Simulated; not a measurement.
# Cs4F8O2Te2, a composed functional: a self-consistent calculation at fixed positions

Program: an electronic-structure code (development build), plane waves with its own PAW datasets. The cell matches entry 1536079 of the Crystallography Open Database, at 0.991 times its volume per atom.

## Input

Lengths are in Å, energies in eV and positions fractional. Keys for the starting density, mixing and convergence are left out.

```yaml
crystal:
  lattice:
    - [3.33709128, 7.29743856, 0.0]
    - [3.33709128, -7.29743856, 0.0]
    - [0.0, 0.0, -7.14860279]
  atoms:
    - { symbol: Cs, position: [0.56461, 0.43539, 0.75] }
    - { symbol: Cs, position: [0.43539, 0.56461, 0.25] }
    - { symbol: F, position: [0.114, 0.3306, 0.9481] }
    - { symbol: F, position: [0.886, 0.6694, 0.4481] }
    - { symbol: F, position: [0.3306, 0.114, 0.0519] }
    - { symbol: F, position: [0.6694, 0.886, 0.5519] }
    - { symbol: F, position: [0.886, 0.6694, 0.0519] }
    - { symbol: F, position: [0.114, 0.3306, 0.5519] }
    - { symbol: F, position: [0.6694, 0.886, 0.9481] }
    - { symbol: F, position: [0.3306, 0.114, 0.4481] }
    - { symbol: Cs, position: [0.24244, 0.75756, 0.75] }
    - { symbol: Cs, position: [0.75756, 0.24244, 0.25] }
    - { symbol: O, position: [0.7729, 0.2271, 0.75] }
    - { symbol: O, position: [0.2271, 0.7729, 0.25] }
    - { symbol: Te, position: [0.89406, 0.10594, 0.75] }
    - { symbol: Te, position: [0.10594, 0.89406, 0.25] }
kpoints:
  mp_grid: { grid: [3, 3, 3], shift: [0.0, 0.0, 0.0] }
magnetization:
  spin_polarized: false
scf:
  occupations: { method: fermi_dirac }
  lower_state_search: "off"
hamiltonian:
  pseudopotentials: { kind: paw }
  xc: { exchange: r2scan, correlation: pbe }
basis:
  ecutwfc: 500
```

## Result

- Free energy: -44357.0210 eV per cell, -2772.3138 eV per atom (its zero depends on the PAW datasets)
- Energy extrapolated to zero smearing: -44357.0210 eV per cell
- Valence electrons: 136
- k-points at the start of the run: 8
- Spin: not polarised

Electrons near each atom are the smooth valence density's integral over a sphere (radii in Å: Cs 1.40, F 0.96, O 0.95, Te 1.40). The spheres may overlap, only waves up to 11 Å⁻¹ are summed, and the values aren't ionic charges.

| Atom | Electrons |
|---|---|
| Cs 1 | 6.71 |
| Cs 2 | 6.71 |
| F 3 | 6.76 |
| F 4 | 6.76 |
| F 5 | 6.76 |
| F 6 | 6.76 |
| F 7 | 6.76 |
| F 8 | 6.76 |
| F 9 | 6.76 |
| F 10 | 6.76 |
| Cs 11 | 6.70 |
| Cs 12 | 6.70 |
| O 13 | 5.81 |
| O 14 | 5.81 |
| Te 15 | 14.66 |
| Te 16 | 14.66 |

Long-wave Fourier components of the smooth valence density, as its integral over the cell times exp(-iG·r), in electrons:

| h k l | d, Å | Re | Im |
|---|---|---|---|
| 1 -1 0 | 7.297 | 2.34 | 0.00 |
| 0 1 0 | 6.070 | 18.5 | 0.00 |
| 1 0 0 | 6.070 | 18.5 | 0.00 |
| 1 -1 1 | 5.107 | -34.3 | 0.00 |
| 1 -1 -1 | 5.107 | 34.3 | 0.00 |
| 0 1 1 | 4.627 | 21.0 | 0.00 |
| 0 1 -1 | 4.627 | -21.0 | 0.00 |
| 1 0 1 | 4.627 | -21.0 | 0.00 |
| 1 0 -1 | 4.627 | 21.0 | 0.00 |
| 1 -2 0 | 3.931 | -21.6 | 0.00 |
| 2 -1 0 | 3.931 | -21.6 | 0.00 |
| 2 -2 0 | 3.649 | -45.8 | 0.00 |
| 0 0 2 | 3.574 | -9.06 | 0.00 |
| 1 -2 1 | 3.445 | -26.6 | 0.00 |

This state isn't known to be the ground state.
